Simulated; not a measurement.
# Pr2Te2, r2SCAN +U: a self-consistent calculation at fixed positions

Program: an electronic-structure code (development build), plane waves with its own PAW datasets. The cell is a known structure type with other elements put in, at an estimated volume. It was generated, and needn't be a real material.

## Input

Lengths are in Å, energies in eV and positions fractional. Keys for the starting density, mixing and convergence are left out.

```yaml
crystal:
  lattice:
    - [4.442152, 0.0, 0.0]
    - [-2.221076, 3.84702, 0.0]
    - [0.0, 0.0, 7.258101]
  atoms:
    - { symbol: Pr, position: [0.0, 0.0, 0.0] }
    - { symbol: Pr, position: [0.0, 0.0, 0.5] }
    - { symbol: Te, position: [0.33333, 0.66667, 0.25] }
    - { symbol: Te, position: [0.66666, 0.33333, 0.75] }
kpoints:
  mp_grid: { grid: [5, 5, 3], shift: [0.0, 0.0, 0.5] }
magnetization:
  spin_polarized: false
scf:
  occupations: { method: fermi_dirac }
hamiltonian:
  pseudopotentials: { kind: paw }
  xc: r2scan
  hubbard:
    projectors: all-electron-ortho-atomic
    sites: [{ species: Pr, l: f, u_eff: 5.64 }]
basis:
  ecutwfc: 500
```

## Result

- Free energy: -27888.7378 eV per cell, -6972.1844 eV per atom (its zero depends on the PAW datasets)
- Energy extrapolated to zero smearing: -27888.6951 eV per cell
- Valence electrons: 58
- k-points at the start of the run: 38 (the crystal's symmetry wasn't imposed)
- Spin: not polarised

Electrons near each atom are the smooth valence density's integral over a sphere (radii in Å: Pr 1.40, Te 1.40). The spheres may overlap, only waves up to 11 Å⁻¹ are summed, and the values aren't ionic charges.

| Atom | Electrons |
|---|---|
| Pr 1 | 10.42 |
| Pr 2 | 10.42 |
| Te 3 | 14.33 |
| Te 4 | 14.33 |

Eigenvalues of the Hubbard occupation matrices (for one spin):

- Pr 1 4f: 0.00 0.00 0.00 0.01 0.01 0.01 1.00
- Pr 2 4f: 0.00 0.00 0.00 0.01 0.01 0.01 1.00

Long-wave Fourier components of the smooth valence density, as the integral over the cell of the density times exp(-iG·r), in electrons:

| h k l | d, Å | Re | Im |
|---|---|---|---|
| 0 1 0 | 3.847 | 3.62 | 0.00 |
| 1 0 0 | 3.847 | 3.62 | 0.00 |
| 1 -1 0 | 3.847 | 3.62 | 0.00 |
| 0 0 2 | 3.629 | -8.05 | 0.00 |
| 0 1 1 | 3.399 | 18.1 | 0.00 |
| 0 1 -1 | 3.399 | -18.1 | 0.00 |
| 1 0 1 | 3.399 | -18.1 | 0.00 |
| 1 0 -1 | 3.399 | 18.1 | 0.00 |
| 1 -1 1 | 3.399 | 18.1 | 0.00 |
| 1 -1 -1 | 3.399 | -18.1 | 0.00 |
| 0 1 2 | 2.640 | 17.3 | 0.00 |
| 0 1 -2 | 2.640 | 17.3 | 0.00 |
| 1 0 2 | 2.640 | 17.3 | 0.00 |
| 1 0 -2 | 2.640 | 17.3 | 0.00 |

This state isn't known to be the ground state. Spin polarisation was switched off, and a magnetic state may lie much lower.
